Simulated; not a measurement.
# F12Tb4, PBEsol: a self-consistent calculation at fixed positions

Program: an electronic-structure code (development build), plane waves with its own PAW datasets. The cell matches entry 1530594 of the Crystallography Open Database, at 1.036 times its volume per atom.

## Input

Lengths are in Å, energies in eV and positions fractional. Keys for the starting density, mixing and convergence are left out.

```yaml
crystal:
  lattice:
    - [6.58965382, 0.0, 0.0]
    - [0.0, 7.03078526, 0.0]
    - [0.0, 0.0, 4.43559686]
  atoms:
    - { symbol: F, position: [0.522, 0.25, 0.584] }
    - { symbol: F, position: [0.978, 0.75, 0.084] }
    - { symbol: F, position: [0.022, 0.25, 0.916] }
    - { symbol: F, position: [0.478, 0.75, 0.416] }
    - { symbol: Tb, position: [0.368, 0.25, 0.061], spin: 6.0 }
    - { symbol: Tb, position: [0.132, 0.75, 0.561], spin: 6.0 }
    - { symbol: Tb, position: [0.868, 0.25, 0.439], spin: 6.0 }
    - { symbol: Tb, position: [0.632, 0.75, 0.939], spin: 6.0 }
    - { symbol: F, position: [0.165, 0.066, 0.384] }
    - { symbol: F, position: [0.335, 0.934, 0.884] }
    - { symbol: F, position: [0.665, 0.434, 0.116] }
    - { symbol: F, position: [0.835, 0.566, 0.616] }
    - { symbol: F, position: [0.835, 0.934, 0.616] }
    - { symbol: F, position: [0.665, 0.066, 0.116] }
    - { symbol: F, position: [0.335, 0.566, 0.884] }
    - { symbol: F, position: [0.165, 0.434, 0.384] }
kpoints:
  mp_grid: { grid: [3, 3, 4], shift: [0.0, 0.5, 0.0] }
magnetization:
  spin_polarized: true
scf:
  occupations: { method: fermi_dirac }
  lower_state_search: "off"
hamiltonian:
  pseudopotentials: { kind: paw }
  xc: pbesol
basis:
  ecutwfc: 420
```

## Result

- Free energy: -48985.0482 eV per cell, -3061.5655 eV per atom (its zero depends on the PAW datasets)
- Energy extrapolated to zero smearing: -48984.6357 eV per cell
- Valence electrons: 160
- k-points at the start of the run: 12
- Spin: collinear
- Total spin moment of the cell: about 24.0 μB

Electrons near each atom are the smooth valence density's integral over a sphere (radii in Å: F 0.96, Tb 1.40). The spheres may overlap, only waves up to 11 Å⁻¹ are summed, and the values aren't ionic charges. The spin moments are the program's own, from other spheres that don't overlap.

| Atom | Electrons | Spin moment, μB |
|---|---|---|
| F 1 | 6.70 | 0.01 |
| F 2 | 6.70 | 0.01 |
| F 3 | 6.70 | 0.01 |
| F 4 | 6.70 | 0.01 |
| Tb 5 | 16.61 | 5.88 |
| Tb 6 | 16.61 | 5.88 |
| Tb 7 | 16.61 | 5.88 |
| Tb 8 | 16.61 | 5.88 |
| F 9 | 6.72 | 0.01 |
| F 10 | 6.72 | 0.01 |
| F 11 | 6.72 | 0.01 |
| F 12 | 6.72 | 0.01 |
| F 13 | 6.72 | 0.01 |
| F 14 | 6.72 | 0.01 |
| F 15 | 6.72 | 0.01 |
| F 16 | 6.72 | 0.01 |

Long-wave Fourier components of the smooth valence density, as its integral over the cell times exp(-iG·r), in electrons:

| h k l | d, Å | Re | Im |
|---|---|---|---|
| 0 1 1 | 3.751 | -20.6 | 0.00 |
| 0 1 -1 | 3.751 | 20.6 | 0.00 |
| 1 0 1 | 3.680 | -30.5 | 0.00 |
| 1 0 -1 | 3.680 | -30.5 | 0.00 |
| 0 2 0 | 3.515 | -42.7 | 0.00 |
| 2 0 0 | 3.295 | -4.22 | 0.00 |
| 1 1 1 | 3.260 | -24.2 | 0.00 |
| 1 1 -1 | 3.260 | -24.2 | 0.00 |
| 1 -1 1 | 3.260 | 24.2 | 0.00 |
| 1 -1 -1 | 3.260 | 24.2 | 0.00 |
| 2 1 0 | 2.983 | 24.0 | 0.00 |
| 2 -1 0 | 2.983 | -24.0 | 0.00 |
| 2 0 1 | 2.645 | -5.62 | 0.00 |
| 2 0 -1 | 2.645 | 5.62 | 0.00 |

This state isn't known to be the ground state. An open f shell has many self-consistent states, and a run often ends in a higher one.
